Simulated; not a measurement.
# Gd6Ni2Ru2, PBE: a self-consistent calculation at fixed positions

Program: an electronic-structure code (development build), plane waves with its own PAW datasets. The cell is a known structure type with other elements put in, then strained and with its atoms displaced. It was generated, and needn't be a real material.

## Input

Lengths are in Å, energies in eV and positions fractional. Keys for the starting density, mixing and convergence are left out.

```yaml
crystal:
  lattice:
    - [-0.026951, 3.777831, -0.095411]
    - [6.566383, -1.936312, 0.136517]
    - [2.927346, 0.203522, -8.933453]
  atoms:
    - { symbol: Gd, position: [0.337681, 0.747894, 0.004657] }
    - { symbol: Gd, position: [0.661305, 0.26512, 0.008027] }
    - { symbol: Gd, position: [0.352589, 0.721493, 0.37776] }
    - { symbol: Gd, position: [0.671123, 0.270004, 0.633995] }
    - { symbol: Gd, position: [0.083365, 0.207282, 0.314597] }
    - { symbol: Gd, position: [0.892158, 0.781507, 0.678418] }
    - { symbol: Ni, position: [0.024152, 0.079591, 0.83758] }
    - { symbol: Ni, position: [0.014604, 0.9541, 0.145592] }
    - { symbol: Ru, position: [0.230613, 0.481894, 0.748204] }
    - { symbol: Ru, position: [0.777706, 0.522998, 0.229853] }
kpoints:
  mp_grid: { grid: [5, 3, 2], shift: [0.0, 0.0, 0.5] }
magnetization:
  spin_polarized: false
scf:
  occupations: { method: fermi_dirac }
  lower_state_search: "off"
hamiltonian:
  pseudopotentials: { kind: paw }
  xc: pbe
basis:
  ecutwfc: 420
```

## Result

- Free energy: -79390.5419 eV per cell, -7939.0542 eV per atom (its zero depends on the PAW datasets)
- Energy extrapolated to zero smearing: -79388.2068 eV per cell
- Valence electrons: 176
- k-points at the start of the run: 15
- Spin: not polarised

Electrons near each atom are the smooth valence density's integral over a sphere (radii in Å: Gd 1.40, Ni 1.38, Ru 1.40). The spheres may overlap, only waves up to 11 Å⁻¹ are summed, and the values aren't ionic charges.

| Atom | Electrons |
|---|---|
| Gd 1 | 16.00 |
| Gd 2 | 15.98 |
| Gd 3 | 15.93 |
| Gd 4 | 16.06 |
| Gd 5 | 16.07 |
| Gd 6 | 16.07 |
| Ni 7 | 17.73 |
| Ni 8 | 17.72 |
| Ru 9 | 15.33 |
| Ru 10 | 15.26 |

Long-wave Fourier components of the smooth valence density, as its integral over the cell times exp(-iG·r), in electrons:

| h k l | d, Å | Re | Im |
|---|---|---|---|
| 0 0 1 | 8.964 | 17.9 | 0.38 |
| 0 1 0 | 6.253 | 3.43 | -2.66 |
| 0 1 1 | 6.047 | 23.1 | -3.21 |
| 0 1 -1 | 4.532 | 5.72 | -1.42 |
| 0 0 2 | 4.482 | -28.0 | -7.62 |
| 0 1 2 | 4.303 | 12.9 | 5.81 |
| 1 -1 0 | 3.642 | 7.02 | 1.26 |
| 1 0 0 | 3.584 | 26.7 | -1.22 |
| 1 0 1 | 3.493 | 1.14 | -1.18 |
| 1 -1 -1 | 3.421 | 5.92 | -5.44 |
| 1 -1 1 | 3.330 | -3.77 | -3.75 |
| 0 2 1 | 3.272 | 10.3 | -1.78 |
| 0 1 -2 | 3.216 | 2.38 | 3.38 |
| 1 0 -1 | 3.185 | 8.81 | -1.85 |

This state isn't known to be the ground state.
